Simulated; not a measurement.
# Ga2Ru2, PBE: a self-consistent calculation at fixed positions

Program: an electronic-structure code (development build), plane waves with its own PAW datasets. The cell is strained, with displaced atoms. It was generated, and needn't be a real material.

## Input

Lengths are in Å, energies in eV and positions fractional. Keys for the starting density, mixing and convergence are left out.

```yaml
crystal:
  lattice:
    - [3.12297, 0.011676, -3.111765]
    - [0.021257, 2.900446, 0.00958]
    - [3.049008, 0.030837, 3.037803]
  atoms:
    - { symbol: Ga, position: [0.954198, 0.04958, 0.96021] }
    - { symbol: Ga, position: [0.491562, 0.009297, 0.530105] }
    - { symbol: Ru, position: [0.009315, 0.500024, 0.551228] }
    - { symbol: Ru, position: [0.498069, 0.529034, 0.02768] }
kpoints:
  mp_grid: { grid: [4, 6, 4], shift: [0.0, 0.5, 0.0] }
magnetization:
  spin_polarized: false
scf:
  occupations: { method: fermi_dirac }
hamiltonian:
  pseudopotentials: { kind: paw }
  xc: pbe
basis:
  ecutwfc: 420
```

## Result

- Free energy: -19323.4281 eV per cell, -4830.8570 eV per atom (its zero depends on the PAW datasets)
- Energy extrapolated to zero smearing: -19323.3683 eV per cell
- Valence electrons: 58
- k-points at the start of the run: 48
- Spin: not polarised

Electrons near each atom are the smooth valence density's integral over a sphere (radii in Å: Ga 1.40, Ru 1.40). The spheres may overlap, only waves up to 11 Å⁻¹ are summed, and the values aren't ionic charges.

| Atom | Electrons |
|---|---|
| Ga 1 | 12.80 |
| Ga 2 | 12.48 |
| Ru 3 | 15.47 |
| Ru 4 | 15.36 |

Long-wave Fourier components of the smooth valence density, as the integral over the cell of the density times exp(-iG·r), in electrons:

| h k l | d, Å | Re | Im |
|---|---|---|---|
| 1 0 0 | 4.409 | -0.44 | 1.60 |
| 0 0 1 | 4.304 | 0.31 | 6.46 |
| 1 0 1 | 3.085 | -1.99 | 8.87 |
| 1 0 -1 | 3.074 | -1.17 | -1.88 |
| 0 1 0 | 2.900 | -1.24 | -1.57 |
| 1 1 0 | 2.429 | -0.13 | -1.04 |
| 0 1 1 | 2.422 | 0.31 | 1.68 |
| 1 -1 0 | 2.417 | -1.50 | 5.55 |
| 0 1 -1 | 2.389 | -1.56 | -2.76 |
| 2 0 0 | 2.204 | 27.1 | 4.23 |
| 0 0 2 | 2.152 | 24.4 | -5.26 |
| 1 1 1 | 2.128 | 26.1 | -4.29 |
| 1 -1 -1 | 2.117 | 25.7 | 8.53 |
| 1 1 -1 | 2.103 | 26.2 | 1.01 |

This state isn't known to be the ground state.
